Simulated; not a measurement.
# Ir2O4, a composed functional: a self-consistent calculation at fixed positions

Program: an electronic-structure code (development build), plane waves with its own PAW datasets. The cell is a slab in vacuum. It was generated, and needn't be a real material.

## Input

Lengths are in Å, energies in eV and positions fractional. Keys for the starting density, mixing and convergence are left out.

```yaml
crystal:
  lattice:
    - [5.523935, 0.0, 0.0]
    - [1.827741, -5.151176, 0.0]
    - [0.0, 0.0, 18.45241354]
  atoms:
    - { symbol: Ir, position: [0.932257, 0.9591, 0.46064435] }
    - { symbol: Ir, position: [0.348786, 0.305734, 0.51643315] }
    - { symbol: O, position: [0.093609, 0.102222, 0.53935565] }
    - { symbol: O, position: [0.641174, 0.999312, 0.52452898] }
    - { symbol: O, position: [0.538141, 0.538624, 0.50657335] }
    - { symbol: O, position: [0.989702, 0.596456, 0.51833682] }
kpoints:
  mp_grid: { grid: [4, 4, 1], shift: [0.0, 0.5, 0.0] }
magnetization:
  spin_polarized: false
scf:
  occupations: { method: fermi_dirac, width: 0.0105 }
  lower_state_search: "off"
hamiltonian:
  pseudopotentials: { kind: paw }
  xc: { exchange: { slater: 0.47, b88: 0.53 }, correlation: pbe }
efield:
  axis: 3
  dipole_correction: true
basis:
  ecutwfc: 420
```

## Result

- Free energy: -25791.6449 eV per cell, -4298.6075 eV per atom (its zero depends on the PAW datasets)
- Energy extrapolated to zero smearing: -25791.6418 eV per cell
- Valence electrons: 58
- k-points at the start of the run: 8
- Spin: not polarised

Electrons near each atom are the smooth valence density's integral over a sphere (radii in Å: Ir 1.40, O 0.95). The spheres may overlap, only waves up to 11 Å⁻¹ are summed, and the values aren't ionic charges.

| Atom | Electrons |
|---|---|
| Ir 1 | 15.72 |
| Ir 2 | 16.03 |
| O 3 | 5.44 |
| O 4 | 5.56 |
| O 5 | 5.38 |
| O 6 | 5.36 |

Long-wave Fourier components of the smooth valence density, as its integral over the cell times exp(-iG·r), in electrons:

| h k l | d, Å | Re | Im |
|---|---|---|---|
| 0 0 1 | 18.452 | -56.3 | 1.04 |
| 0 0 2 | 9.226 | 51.6 | -2.19 |
| 0 0 3 | 6.151 | -44.6 | 3.49 |
| 1 0 0 | 5.206 | 5.72 | -2.67 |
| 0 1 0 | 5.151 | 8.47 | -8.20 |
| 1 0 1 | 5.010 | -2.73 | -0.12 |
| 1 0 -1 | 5.010 | -7.65 | 5.49 |
| 0 1 1 | 4.962 | -5.37 | 5.56 |
| 0 1 -1 | 4.962 | -10.3 | 10.5 |
| 0 0 4 | 4.613 | 36.3 | -4.86 |
| 1 0 2 | 4.534 | -0.89 | 2.52 |
| 1 0 -2 | 4.534 | 8.30 | -7.95 |
| 0 1 2 | 4.498 | 1.40 | -2.93 |
| 0 1 -2 | 4.498 | 10.7 | -12.1 |

This state isn't known to be the ground state.
